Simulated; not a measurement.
# Se2Lu2O2, PBE: a self-consistent calculation at fixed positions

Program: an electronic-structure code (development build), plane waves with its own PAW datasets. The cell is a known structure type with other elements put in, then strained and with its atoms displaced. It was generated, and needn't be a real material.

## Input

Lengths are in Å, energies in eV and positions fractional. Keys for the starting density, mixing and convergence are left out.

```yaml
crystal:
  lattice:
    - [4.189037, -0.04856, -0.01652]
    - [-2.136573, 3.596118, 0.013398]
    - [-2.142658, 1.227148, 8.317626]
  atoms:
    - { symbol: Se, position: [0.398194, 0.5967, 0.176503] }
    - { symbol: Se, position: [0.604638, 0.404392, 0.834093] }
    - { symbol: Lu, position: [0.519754, 0.499063, 0.501369] }
    - { symbol: O, position: [0.147486, 0.836263, 0.507661] }
    - { symbol: O, position: [0.862262, 0.190079, 0.497307] }
    - { symbol: Lu, position: [0.016961, 0.989839, 0.0063] }
kpoints:
  mp_grid: { grid: [5, 5, 2], shift: [0.0, 0.5, 0.5] }
magnetization:
  spin_polarized: false
scf:
  occupations: { method: fermi_dirac }
  lower_state_search: "off"
hamiltonian:
  pseudopotentials: { kind: paw }
  xc: pbe
basis:
  ecutwfc: 420
```

## Result

- Free energy: -41542.4358 eV per cell, -6923.7393 eV per atom (its zero depends on the PAW datasets)
- Energy extrapolated to zero smearing: -41542.3545 eV per cell
- Valence electrons: 94
- k-points at the start of the run: 25
- Spin: not polarised

Electrons near each atom are the smooth valence density's integral over a sphere (radii in Å: Se 1.40, Lu 1.40, O 0.95). The spheres may overlap, only waves up to 11 Å⁻¹ are summed, and the values aren't ionic charges.

| Atom | Electrons |
|---|---|
| Se 1 | 15.19 |
| Se 2 | 15.17 |
| Lu 3 | 22.87 |
| O 4 | 5.45 |
| O 5 | 5.43 |
| Lu 6 | 22.86 |

Long-wave Fourier components of the smooth valence density, as its integral over the cell times exp(-iG·r), in electrons:

| h k l | d, Å | Re | Im |
|---|---|---|---|
| 0 0 1 | 8.307 | 2.70 | -1.02 |
| 0 0 2 | 4.154 | 36.0 | -1.29 |
| 1 -1 -1 | 3.616 | -12.9 | -0.37 |
| 1 0 0 | 3.538 | -13.0 | 0.30 |
| 0 1 0 | 3.534 | -15.5 | 0.79 |
| 1 -1 0 | 3.495 | 40.0 | -5.83 |
| 1 0 -1 | 3.443 | 34.0 | -3.18 |
| 0 1 1 | 3.435 | 34.8 | 0.77 |
| 1 -1 -2 | 3.161 | 10.0 | -5.25 |
| 0 1 -1 | 3.095 | 11.2 | 1.72 |
| 1 0 1 | 3.095 | 8.86 | -3.75 |
| 1 -1 1 | 2.933 | 25.0 | -1.86 |
| 1 0 -2 | 2.913 | 26.1 | 2.52 |
| 0 1 2 | 2.907 | 24.1 | -1.97 |

This state isn't known to be the ground state.
